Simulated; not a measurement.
# CTl, a composed functional: a self-consistent calculation at fixed positions

Program: an electronic-structure code (development build), plane waves with its own PAW datasets. The cell is a known structure type with other elements put in, then strained and with its atoms displaced. It was generated, and needn't be a real material.

## Input

Lengths are in Å, energies in eV and positions fractional. Keys for the starting density, mixing and convergence are left out.

```yaml
crystal:
  lattice:
    - [3.437812, 0.001909, 0.007988]
    - [0.001909, 3.405671, -0.009737]
    - [0.007988, -0.009737, 3.448265]
  atoms:
    - { symbol: C, position: [0.524876, 0.500438, 0.531964] }
    - { symbol: Tl, position: [0.90769, 0.024931, 0.950312] }
kpoints:
  mp_grid: { grid: [3, 3, 3], shift: [0, 0, 0] }
magnetization:
  spin_polarized: false
scf:
  occupations: { method: fermi_dirac, width: 0.0341 }
hamiltonian:
  pseudopotentials: { kind: paw }
  xc:
    exchange: pbe
    correlation: pbe
    exx: { coeff: 0.337, omega: 0.119 }
basis:
  ecutwfc: 420
```

## Result

The hybrid ran on the mesh above. Its free energy and density were then corrected to a 5×5×5 mesh, by adding the change that a PBE run showed between the two meshes.

- Free energy: -11693.6415 eV per cell, -5846.8207 eV per atom (its zero depends on the PAW datasets)
- Valence electrons: 17
- k-points at the start of the run: 14
- Spin: not polarised

Electrons near each atom are the smooth valence density's integral over a sphere (radii in Å: C 1.06, Tl 1.40). The spheres may overlap, only waves up to 11 Å⁻¹ are summed, and the values aren't ionic charges.

| Atom | Electrons |
|---|---|
| C 1 | 3.05 |
| Tl 2 | 11.17 |

Long-wave Fourier components of the smooth valence density, as its integral over the cell times exp(-iG·r), in electrons:

| h k l | d, Å | Re | Im |
|---|---|---|---|
| 0 0 1 | 3.448 | 5.03 | 2.90 |
| 1 0 0 | 3.438 | 4.06 | 4.70 |
| 0 1 0 | 3.406 | 5.19 | -1.20 |
| 1 0 1 | 2.440 | 4.83 | 3.61 |
| 0 1 -1 | 2.430 | 6.25 | -2.11 |
| 1 0 -1 | 2.429 | 6.69 | 1.47 |
| 1 1 0 | 2.421 | 6.36 | 1.92 |
| 1 -1 0 | 2.418 | 5.45 | 3.31 |
| 0 1 1 | 2.416 | 6.70 | 0.52 |
| 1 -1 1 | 1.987 | 1.03 | 3.64 |
| 1 1 -1 | 1.982 | 2.84 | 0.39 |
| 1 1 1 | 1.981 | 1.94 | 2.88 |
| 1 -1 -1 | 1.973 | 2.50 | 1.52 |
| 0 0 2 | 1.724 | 2.83 | 1.42 |

A later search on this cell and these settings reached a state 11 meV per atom lower, so the state above isn't the ground state.
